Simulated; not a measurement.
# Sr2MoNiO6, a composed functional: a self-consistent calculation at fixed positions

Program: an electronic-structure code (development build), plane waves with its own PAW datasets. The cell is a known structure type with other elements put in, then strained and with its atoms displaced. It was generated, and needn't be a real material.

## Input

Lengths are in Å, energies in eV and positions fractional. Keys for the starting density, mixing and convergence are left out.

```yaml
crystal:
  lattice:
    - [0.021366, 5.456892, 0.082005]
    - [5.606684, 0.021366, -0.144059]
    - [2.916232, 2.680949, -4.004555]
  atoms:
    - { symbol: Sr, position: [0.748137, 0.248141, 0.505053] }
    - { symbol: Sr, position: [0.257143, 0.755563, 0.49302] }
    - { symbol: Mo, position: [0.502673, 0.496008, 0.007564] }
    - { symbol: Ni, position: [0.996223, 0.995253, 0.009269] }
    - { symbol: O, position: [0.235142, 0.234262, 0.521727] }
    - { symbol: O, position: [0.776976, 0.767092, 0.45709] }
    - { symbol: O, position: [0.251437, 0.242575, 0.004813] }
    - { symbol: O, position: [0.234845, 0.744946, 0.013799] }
    - { symbol: O, position: [0.739716, 0.751504, 0.00499] }
    - { symbol: O, position: [0.751225, 0.2533, 0.998331] }
kpoints:
  mp_grid: { grid: [4, 4, 5], shift: [0.0, 0.0, 0.0] }
magnetization:
  spin_polarized: false
scf:
  occupations: { method: fermi_dirac }
  lower_state_search: "off"
hamiltonian:
  pseudopotentials: { kind: paw }
  xc: { exchange: { rpw86: 0.11, rpbe: 0.89 }, correlation: pbesol }
basis:
  ecutwfc: 420
```

## Result

- Free energy: -21380.9157 eV per cell, -2138.0916 eV per atom (its zero depends on the PAW datasets)
- Energy extrapolated to zero smearing: -21380.8215 eV per cell
- Valence electrons: 88
- k-points at the start of the run: 42
- Spin: not polarised

Electrons near each atom are the smooth valence density's integral over a sphere (radii in Å: Sr 1.40, Mo 1.40, Ni 1.38, O 0.95). The spheres may overlap, only waves up to 11 Å⁻¹ are summed, and the values aren't ionic charges.

| Atom | Electrons |
|---|---|
| Sr 1 | 8.03 |
| Sr 2 | 8.04 |
| Mo 3 | 13.19 |
| Ni 4 | 18.75 |
| O 5 | 5.69 |
| O 6 | 5.71 |
| O 7 | 5.71 |
| O 8 | 5.70 |
| O 9 | 5.73 |
| O 10 | 5.73 |

Long-wave Fourier components of the smooth valence density, as its integral over the cell times exp(-iG·r), in electrons:

| h k l | d, Å | Re | Im |
|---|---|---|---|
| 0 1 1 | 4.691 | 7.06 | -0.17 |
| 1 0 0 | 4.560 | 6.46 | 0.47 |
| 0 1 0 | 4.469 | 6.74 | 0.22 |
| 1 0 1 | 4.434 | 5.61 | 0.08 |
| 0 0 1 | 3.968 | 22.6 | -2.79 |
| 1 1 1 | 3.925 | 22.5 | 0.04 |
| 1 -1 0 | 3.891 | 22.4 | -1.07 |
| 1 -1 -1 | 2.861 | 20.6 | 1.17 |
| 1 1 2 | 2.811 | 20.0 | -2.46 |
| 0 2 1 | 2.800 | 19.9 | 0.57 |
| 1 1 0 | 2.771 | 19.8 | 0.89 |
| 2 0 1 | 2.728 | 19.4 | -1.63 |
| 1 -1 1 | 2.702 | 19.2 | -1.87 |
| 0 1 2 | 2.441 | 4.24 | -0.94 |

This state isn't known to be the ground state.
